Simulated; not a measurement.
# HgLu, HSE06: a self-consistent calculation at fixed positions

Program: an electronic-structure code (development build), plane waves with its own PAW datasets. The cell is a known structure type with other elements put in, at an estimated volume. It was generated, and needn't be a real material.

## Input

Lengths are in Å, energies in eV and positions fractional. Keys for the starting density, mixing and convergence are left out.

```yaml
crystal:
  lattice:
    - [0.0, 2.810919, 2.810919]
    - [2.810919, 0.0, 2.810919]
    - [2.810919, 2.810919, 0.0]
  atoms:
    - { symbol: Hg, position: [0.5, 0.5, 0.5] }
    - { symbol: Lu, position: [0.0, 0.0, 0.0] }
kpoints:
  mp_grid: { grid: [3, 3, 3], shift: [0, 0, 0] }
magnetization:
  spin_polarized: false
scf:
  occupations: { method: fermi_dirac }
hamiltonian:
  pseudopotentials: { kind: paw }
  xc: hse06
basis:
  ecutwfc: 420
```

## Result

The hybrid ran on the mesh above. Its free energy and density were then corrected to a 6×6×6 mesh, by adding the change that a PBE run showed between the two meshes.

- Free energy: -28548.8050 eV per cell, -14274.4025 eV per atom (its zero depends on the PAW datasets)
- Valence electrons: 45
- k-points at the start of the run: 4
- Spin: not polarised

Electrons near each atom are the smooth valence density's integral over a sphere (radii in Å: Hg 1.40, Lu 1.40). The spheres may overlap, only waves up to 11 Å⁻¹ are summed, and the values aren't ionic charges.

| Atom | Electrons |
|---|---|
| Hg 1 | 18.96 |
| Lu 2 | 22.96 |

Long-wave Fourier components of the smooth valence density, as its integral over the cell times exp(-iG·r), in electrons:

| h k l | d, Å | Re | Im |
|---|---|---|---|
| 0 1 0 | 3.246 | 4.63 | 0.00 |
| 1 0 0 | 3.246 | 4.63 | 0.00 |
| 1 1 1 | 3.246 | 4.63 | 0.00 |
| 0 0 1 | 3.246 | 4.63 | 0.00 |
| 0 1 1 | 2.811 | 28.2 | 0.00 |
| 1 0 1 | 2.811 | 28.2 | 0.00 |
| 1 1 0 | 2.811 | 28.2 | 0.00 |
| 1 2 1 | 1.988 | 20.2 | 0.00 |
| 2 1 1 | 1.988 | 20.2 | 0.00 |
| 0 1 -1 | 1.988 | 20.2 | 0.00 |
| 1 0 -1 | 1.988 | 20.2 | 0.00 |
| 1 1 2 | 1.988 | 20.2 | 0.00 |
| 1 -1 0 | 1.988 | 20.2 | 0.00 |
| 1 2 2 | 1.695 | 4.68 | 0.00 |

This state isn't known to be the ground state.
